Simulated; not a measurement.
# Dy2Br2Bi4O8, r2SCAN: a self-consistent calculation at fixed positions

Program: an electronic-structure code (development build), plane waves with its own PAW datasets. The cell is a slab in vacuum. It was generated, and needn't be a real material.

## Input

Lengths are in Å, energies in eV and positions fractional. Keys for the starting density, mixing and convergence are left out.

```yaml
crystal:
  lattice:
    - [3.860187, 0.0, 0.0]
    - [-0.158909, 9.083375, 0.0]
    - [0.0, 0.0, 22.94283428]
  atoms:
    - { symbol: Dy, position: [0.994788, 0.989989, 0.37048605] }
    - { symbol: Dy, position: [0.954355, 0.985089, 0.5373099] }
    - { symbol: Br, position: [0.962619, 0.505228, 0.37479775] }
    - { symbol: Br, position: [0.968201, 0.478849, 0.54291102] }
    - { symbol: Bi, position: [0.412603, 0.262748, 0.46264649] }
    - { symbol: Bi, position: [0.498729, 0.252792, 0.6162716] }
    - { symbol: Bi, position: [0.459357, 0.720549, 0.45490798] }
    - { symbol: Bi, position: [0.443525, 0.721561, 0.62951395] }
    - { symbol: O, position: [0.503876, 0.148909, 0.3725141] }
    - { symbol: O, position: [0.456484, 0.143317, 0.5388878] }
    - { symbol: O, position: [0.934483, 0.16168, 0.45007903] }
    - { symbol: O, position: [0.997521, 0.140668, 0.61679555] }
    - { symbol: O, position: [0.56229, 0.875811, 0.383984] }
    - { symbol: O, position: [0.526469, 0.861712, 0.54244946] }
    - { symbol: O, position: [0.989429, 0.82115, 0.44933437] }
    - { symbol: O, position: [0.966239, 0.847553, 0.62383435] }
kpoints:
  mp_grid: { grid: [5, 2, 1], shift: [0.5, 0.5, 0.0] }
magnetization:
  spin_polarized: false
scf:
  occupations: { method: fermi_dirac, width: 0.0142 }
hamiltonian:
  pseudopotentials: { kind: paw }
  xc: r2scan
efield:
  axis: 3
  dipole_correction: true
basis:
  ecutwfc: 500
```

## Result

- Free energy: -81009.2112 eV per cell, -5063.0757 eV per atom (its zero depends on the PAW datasets)
- Energy extrapolated to zero smearing: -81009.1930 eV per cell
- Valence electrons: 162
- k-points at the start of the run: 5
- Spin: not polarised

Electrons near each atom are the smooth valence density's integral over a sphere (radii in Å: Dy 1.40, Br 1.40, Bi 1.40, O 0.95). The spheres may overlap, only waves up to 11 Å⁻¹ are summed, and the values aren't ionic charges.

| Atom | Electrons |
|---|---|
| Dy 1 | 17.95 |
| Dy 2 | 18.05 |
| Br 3 | 6.03 |
| Br 4 | 6.09 |
| Bi 5 | 12.90 |
| Bi 6 | 12.83 |
| Bi 7 | 12.81 |
| Bi 8 | 12.64 |
| O 9 | 5.54 |
| O 10 | 5.84 |
| O 11 | 5.74 |
| O 12 | 5.69 |
| O 13 | 5.75 |
| O 14 | 5.74 |
| O 15 | 5.78 |
| O 16 | 5.61 |

Long-wave Fourier components of the smooth valence density, as the integral over the cell of the density times exp(-iG·r), in electrons:

| h k l | d, Å | Re | Im |
|---|---|---|---|
| 0 0 1 | 22.943 | -134 | -0.68 |
| 0 0 2 | 11.471 | 68.1 | 0.84 |
| 0 1 0 | 9.083 | 45.8 | 1.69 |
| 0 1 1 | 8.446 | -38.2 | -7.70 |
| 0 1 -1 | 8.446 | -37.6 | 6.66 |
| 0 0 3 | 7.648 | -0.71 | -0.33 |
| 0 1 2 | 7.121 | 17.4 | 5.72 |
| 0 1 -2 | 7.121 | 19.9 | -9.48 |
| 0 1 3 | 5.850 | 5.31 | 4.11 |
| 0 1 -3 | 5.850 | -3.01 | 2.51 |
| 0 0 4 | 5.736 | -34.7 | -0.39 |
| 0 1 4 | 4.850 | -17.5 | -16.5 |
| 0 1 -4 | 4.850 | -5.44 | 11.4 |
| 0 0 5 | 4.589 | 29.9 | 0.50 |

This state isn't known to be the ground state. Spin polarisation was switched off, and a magnetic state may lie much lower.
